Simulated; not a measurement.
# F6PtMn, r2SCAN: a self-consistent calculation at fixed positions

Program: an electronic-structure code (development build), plane waves with its own PAW datasets. The cell is strained, with displaced atoms. It was generated, and needn't be a real material.

## Input

Lengths are in Å, energies in eV and positions fractional. Keys for the starting density, mixing and convergence are left out.

```yaml
crystal:
  lattice:
    - [5.096777, -0.043424, 0.023673]
    - [-2.585995, 4.426723, -0.011248]
    - [0.047131, -2.936037, 4.809785]
  atoms:
    - { symbol: F, position: [0.259935, 0.892887, 0.728325] }
    - { symbol: F, position: [0.873867, 0.101855, 0.767794] }
    - { symbol: F, position: [0.608493, 0.438463, 0.754082] }
    - { symbol: F, position: [0.761794, 0.089842, 0.23169] }
    - { symbol: F, position: [0.158641, 0.904485, 0.245897] }
    - { symbol: F, position: [0.305982, 0.4987, 0.268561] }
    - { symbol: Pt, position: [0.96965, 0.964929, 0.956237] }
    - { symbol: Mn, position: [0.489177, 0.988017, 0.50957] }
kpoints:
  mp_grid: { grid: [4, 5, 4], shift: [0.0, 0.5, 0.5] }
magnetization:
  spin_polarized: true
scf:
  occupations: { method: fermi_dirac, width: 0.021 }
hamiltonian:
  pseudopotentials: { kind: paw }
  xc: r2scan
basis:
  ecutwfc: 500
```

## Result

- Free energy: -21296.2721 eV per cell, -2662.0340 eV per atom (its zero depends on the PAW datasets)
- Energy extrapolated to zero smearing: -21296.2719 eV per cell
- Valence electrons: 75
- k-points at the start of the run: 40
- Spin: collinear
- Total spin moment of the cell: about 5.0 μB

Electrons near each atom are the smooth valence density's integral over a sphere (radii in Å: F 0.96, Pt 1.40, Mn 1.40). The spheres may overlap, only waves up to 11 Å⁻¹ are summed, and the values aren't ionic charges. The spin moments are the program's own, from other spheres that don't overlap.

| Atom | Electrons | Spin moment, μB |
|---|---|---|
| F 1 | 6.84 | 0.06 |
| F 2 | 6.95 | 0.03 |
| F 3 | 6.79 | 0.08 |
| F 4 | 6.76 | 0.04 |
| F 5 | 6.73 | 0.04 |
| F 6 | 6.75 | 0.05 |
| Pt 7 | 17.68 | 0.35 |
| Mn 8 | 15.32 | 3.34 |

Long-wave Fourier components of the smooth valence density, as its integral over the cell times exp(-iG·r), in electrons:

| h k l | d, Å | Re | Im |
|---|---|---|---|
| 0 0 1 | 4.810 | 1.46 | 4.42 |
| 1 -1 0 | 4.238 | 0.27 | 0.82 |
| 0 1 -1 | 4.212 | 0.41 | -3.40 |
| 1 0 0 | 4.200 | 2.08 | -1.10 |
| 1 -1 1 | 3.797 | 32.3 | 3.82 |
| 0 1 0 | 3.760 | 31.5 | 1.65 |
| 1 0 -1 | 3.730 | 31.2 | 5.54 |
| 1 0 1 | 2.796 | 13.3 | 4.67 |
| 0 1 -2 | 2.790 | 11.1 | 3.22 |
| 1 -1 -1 | 2.790 | 11.8 | -2.19 |
| 1 -2 1 | 2.563 | 3.66 | 1.50 |
| 2 -1 0 | 2.548 | 7.55 | 6.57 |
| 1 1 -1 | 2.526 | 7.13 | 0.31 |
| 1 -1 2 | 2.429 | -2.68 | 6.80 |

This state isn't known to be the ground state.
